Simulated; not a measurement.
# Ge2YbCu2, PBE0: a self-consistent calculation at fixed positions

Program: an electronic-structure code (development build), plane waves with its own PAW datasets. The cell is a known structure type with other elements put in, at an estimated volume. It was generated, and needn't be a real material.

## Input

Lengths are in Å, energies in eV and positions fractional. Keys for the starting density, mixing and convergence are left out.

```yaml
crystal:
  lattice:
    - [0.0, 4.060794, 0.0]
    - [4.060794, 0.0, 0.0]
    - [2.030397, 2.030397, -5.031006]
  atoms:
    - { symbol: Ge, position: [0.375, 0.375, 0.25] }
    - { symbol: Ge, position: [0.625, 0.625, 0.75] }
    - { symbol: Yb, position: [0.0, 0.0, 0.0], spin: 0.7 }
    - { symbol: Cu, position: [0.75, 0.25, 0.5], spin: 0.7 }
    - { symbol: Cu, position: [0.25, 0.75, 0.5], spin: 0.7 }
  symmetry: { detect: false, time_reversal: true }
kpoints:
  mp_grid: { grid: [3, 3, 2], shift: [0, 0, 0] }
magnetization:
  spin_polarized: true
scf:
  occupations: { method: fermi_dirac }
hamiltonian:
  pseudopotentials: { kind: paw }
  xc: pbe0
basis:
  ecutwfc: 420
```

## Result

The hybrid ran on the mesh above. Its free energy and density were then corrected to a 5×5×4 mesh, by adding the change that a PBE run showed between the two meshes.

- Free energy: -35633.9009 eV per cell, -7126.7802 eV per atom (its zero depends on the PAW datasets)
- Valence electrons: 90
- k-points at the start of the run: 10
- Spin: collinear
- Total spin moment of the cell: about 0.1 μB

Electrons near each atom are the smooth valence density's integral over a sphere (radii in Å: Ge 1.40, Yb 1.40, Cu 1.40). The spheres may overlap, only waves up to 11 Å⁻¹ are summed, and the values aren't ionic charges. The spin moments are the program's own, from other spheres that don't overlap.

| Atom | Electrons | Spin moment, μB |
|---|---|---|
| Ge 1 | 13.29 | 0.01 |
| Ge 2 | 13.29 | 0.01 |
| Yb 3 | 22.20 | 0.05 |
| Cu 4 | 18.86 | 0.01 |
| Cu 5 | 18.86 | 0.01 |

Long-wave Fourier components of the smooth valence density, as its integral over the cell times exp(-iG·r), in electrons:

| h k l | d, Å | Re | Im |
|---|---|---|---|
| 0 0 1 | 5.031 | -13.8 | 0.00 |
| 0 1 0 | 3.766 | 3.17 | 0.00 |
| 0 1 1 | 3.766 | 3.16 | 0.00 |
| 1 0 0 | 3.766 | 3.15 | 0.00 |
| 1 0 1 | 3.766 | 3.15 | 0.00 |
| 1 1 1 | 2.871 | 6.26 | 0.00 |
| 1 -1 0 | 2.871 | 6.26 | 0.00 |
| 0 1 2 | 2.586 | 27.5 | 0.00 |
| 0 1 -1 | 2.586 | 27.5 | 0.00 |
| 1 0 2 | 2.586 | 27.5 | 0.00 |
| 1 0 -1 | 2.586 | 27.5 | 0.00 |
| 0 0 2 | 2.515 | 24.0 | 0.00 |
| 1 1 0 | 2.494 | 41.1 | 0.00 |
| 1 1 2 | 2.494 | 41.1 | 0.00 |

This state isn't known to be the ground state.
